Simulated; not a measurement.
# Mn3O8Ca2, a composed functional: a self-consistent calculation at fixed positions

Program: an electronic-structure code (development build), plane waves with its own PAW datasets. The cell is strained, with displaced atoms. It was generated, and needn't be a real material.

## Input

Lengths are in Å, energies in eV and positions fractional. Keys for the starting density, mixing and convergence are left out.

```yaml
crystal:
  lattice:
    - [0.041265, 5.835904, -0.077796]
    - [5.457553, -2.879113, 0.043986]
    - [1.655332, 0.073619, -4.738779]
  atoms:
    - { symbol: Mn, position: [0.27141, 0.997269, 0.020332] }
    - { symbol: Mn, position: [0.743047, 0.99767, 0.01415] }
    - { symbol: O, position: [0.609379, 0.223443, 0.054078] }
    - { symbol: O, position: [0.393802, 0.794164, 0.959229] }
    - { symbol: Ca, position: [0.72729, 0.454158, 0.345027] }
    - { symbol: Ca, position: [0.247771, 0.541033, 0.66458] }
    - { symbol: Mn, position: [0.000897, 0.003145, 0.502711] }
    - { symbol: O, position: [0.298464, 0.169609, 0.609968] }
    - { symbol: O, position: [0.11428, 0.790994, 0.37024] }
    - { symbol: O, position: [0.674215, 0.794913, 0.403706] }
    - { symbol: O, position: [0.890218, 0.190454, 0.622197] }
    - { symbol: O, position: [0.11253, 0.206857, 0.11098] }
    - { symbol: O, position: [0.908179, 0.794454, 0.899567] }
kpoints:
  mp_grid: { grid: [4, 4, 4], shift: [0.0, 0.5, 0.0] }
magnetization:
  spin_polarized: false
scf:
  occupations: { method: cold, width: 0.014 }
  lower_state_search: "off"
hamiltonian:
  pseudopotentials: { kind: paw }
  xc: { exchange: { rpbe: 0.41, pbe: 0.59 }, correlation: lda }
basis:
  ecutwfc: 420
```

## Result

- Free energy: -20075.2529 eV per cell, -1544.2502 eV per atom (its zero depends on the PAW datasets)
- Energy extrapolated to zero smearing: -20075.2528 eV per cell
- Valence electrons: 113
- k-points at the start of the run: 32
- Spin: not polarised

Electrons near each atom are the smooth valence density's integral over a sphere (radii in Å: Mn 1.40, O 0.95, Ca 1.40). The spheres may overlap, only waves up to 11 Å⁻¹ are summed, and the values aren't ionic charges.

| Atom | Electrons |
|---|---|
| Mn 1 | 15.97 |
| Mn 2 | 15.37 |
| O 3 | 5.69 |
| O 4 | 5.71 |
| Ca 5 | 8.63 |
| Ca 6 | 8.61 |
| Mn 7 | 16.31 |
| O 8 | 5.76 |
| O 9 | 5.81 |
| O 10 | 5.73 |
| O 11 | 5.79 |
| O 12 | 5.70 |
| O 13 | 5.67 |

Long-wave Fourier components of the smooth valence density, as its integral over the cell times exp(-iG·r), in electrons:

| h k l | d, Å | Re | Im |
|---|---|---|---|
| 0 1 0 | 5.173 | 36.6 | 0.47 |
| 1 0 0 | 5.092 | 13.9 | -0.96 |
| 1 -1 0 | 5.072 | 11.0 | -0.68 |
| 0 0 1 | 4.739 | 6.92 | -2.80 |
| 0 1 1 | 4.261 | 18.8 | -1.05 |
| 1 0 1 | 3.841 | -6.69 | 1.55 |
| 1 -1 -1 | 3.729 | -4.53 | -0.91 |
| 1 -1 1 | 3.246 | -26.0 | -0.47 |
| 1 0 -1 | 3.188 | -24.0 | -2.09 |
| 0 1 -1 | 3.033 | 14.5 | 1.60 |
| 1 1 0 | 2.975 | 11.6 | -1.33 |
| 1 -2 0 | 2.963 | 13.3 | 1.38 |
| 1 1 1 | 2.944 | -19.6 | 1.16 |
| 2 -1 0 | 2.917 | 2.84 | 3.16 |

This state isn't known to be the ground state.
